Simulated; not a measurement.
# Se4Rh2NiH6Mg2K2, PBE: a self-consistent calculation at fixed positions

Program: an electronic-structure code (development build), plane waves with its own PAW datasets. The cell is a stack of two films. It was generated, and needn't be a real material.

## Input

Lengths are in Å, energies in eV and positions fractional. Keys for the starting density, mixing and convergence are left out.

```yaml
crystal:
  lattice:
    - [4.000247, -0.091859, 0.0286]
    - [-1.092934, 5.822538, -0.034706]
    - [0.089637, -0.056635, 12.167394]
  atoms:
    - { symbol: Se, position: [0.199239, 0.384171, 0.297548] }
    - { symbol: Se, position: [0.932028, 0.894397, 0.256067] }
    - { symbol: Se, position: [0.603268, 0.254163, 0.065498] }
    - { symbol: Se, position: [0.280609, 0.634413, 0.063291] }
    - { symbol: Rh, position: [0.728052, 0.55751, 0.208712] }
    - { symbol: Rh, position: [0.37297, 0.806782, 0.408565] }
    - { symbol: Ni, position: [0.935532, 0.916106, 0.08043] }
    - { symbol: H, position: [0.209878, 0.658957, 0.522987] }
    - { symbol: H, position: [0.225029, 0.162086, 0.796761] }
    - { symbol: H, position: [0.280162, 0.231328, 0.556429] }
    - { symbol: H, position: [0.253426, 0.738029, 0.799305] }
    - { symbol: H, position: [0.77455, 0.950743, 0.667138] }
    - { symbol: H, position: [0.746362, 0.456813, 0.91699] }
    - { symbol: Mg, position: [0.228893, 0.933188, 0.69322] }
    - { symbol: Mg, position: [0.241326, 0.449776, 0.922372] }
    - { symbol: K, position: [0.749648, 0.419901, 0.692865] }
    - { symbol: K, position: [0.783607, 0.945127, 0.908453] }
kpoints:
  mp_grid: { grid: [5, 3, 2], shift: [0.0, 0.0, 0.0] }
magnetization:
  spin_polarized: false
scf:
  occupations: { method: fermi_dirac }
  lower_state_search: "off"
hamiltonian:
  pseudopotentials: { kind: paw }
  xc: pbe
basis:
  ecutwfc: 420
```

## Result

- Free energy: -47534.1338 eV per cell, -2796.1255 eV per atom (its zero depends on the PAW datasets)
- Energy extrapolated to zero smearing: -47534.0223 eV per cell
- Valence electrons: 160
- k-points at the start of the run: 16
- Spin: not polarised

Electrons near each atom are the smooth valence density's integral over a sphere (radii in Å: Se 1.40, Rh 1.40, Ni 1.38, H 0.66, Mg 1.40, K 1.40). The spheres may overlap, only waves up to 11 Å⁻¹ are summed, and the values aren't ionic charges.

| Atom | Electrons |
|---|---|
| Se 1 | 14.90 |
| Se 2 | 15.62 |
| Se 3 | 15.08 |
| Se 4 | 15.38 |
| Rh 5 | 16.76 |
| Rh 6 | 15.89 |
| Ni 7 | 17.95 |
| H 8 | 0.63 |
| H 9 | 0.67 |
| H 10 | 0.54 |
| H 11 | 0.68 |
| H 12 | 0.65 |
| H 13 | 0.65 |
| Mg 14 | 9.03 |
| Mg 15 | 9.57 |
| K 16 | 7.86 |
| K 17 | 8.14 |

Long-wave Fourier components of the smooth valence density, as its integral over the cell times exp(-iG·r), in electrons:

| h k l | d, Å | Re | Im |
|---|---|---|---|
| 0 0 1 | 12.166 | 37.6 | -46.1 |
| 0 0 2 | 6.083 | -8.48 | -15.8 |
| 0 1 0 | 5.796 | -3.36 | 22.9 |
| 0 1 -1 | 5.251 | -18.7 | -12.4 |
| 0 1 1 | 5.214 | 9.78 | 4.19 |
| 0 1 -2 | 4.215 | 7.26 | 3.75 |
| 0 1 2 | 4.177 | 5.75 | -1.29 |
| 0 0 3 | 4.055 | 24.6 | -14.1 |
| 1 0 0 | 3.914 | 9.15 | -7.10 |
| 1 0 1 | 3.740 | 12.1 | 6.43 |
| 1 0 -1 | 3.713 | 1.99 | 22.7 |
| 1 -1 0 | 3.609 | 11.7 | 0.02 |
| 1 -1 1 | 3.476 | 18.3 | -16.4 |
| 1 -1 -1 | 3.444 | 9.29 | 20.7 |

This state isn't known to be the ground state.
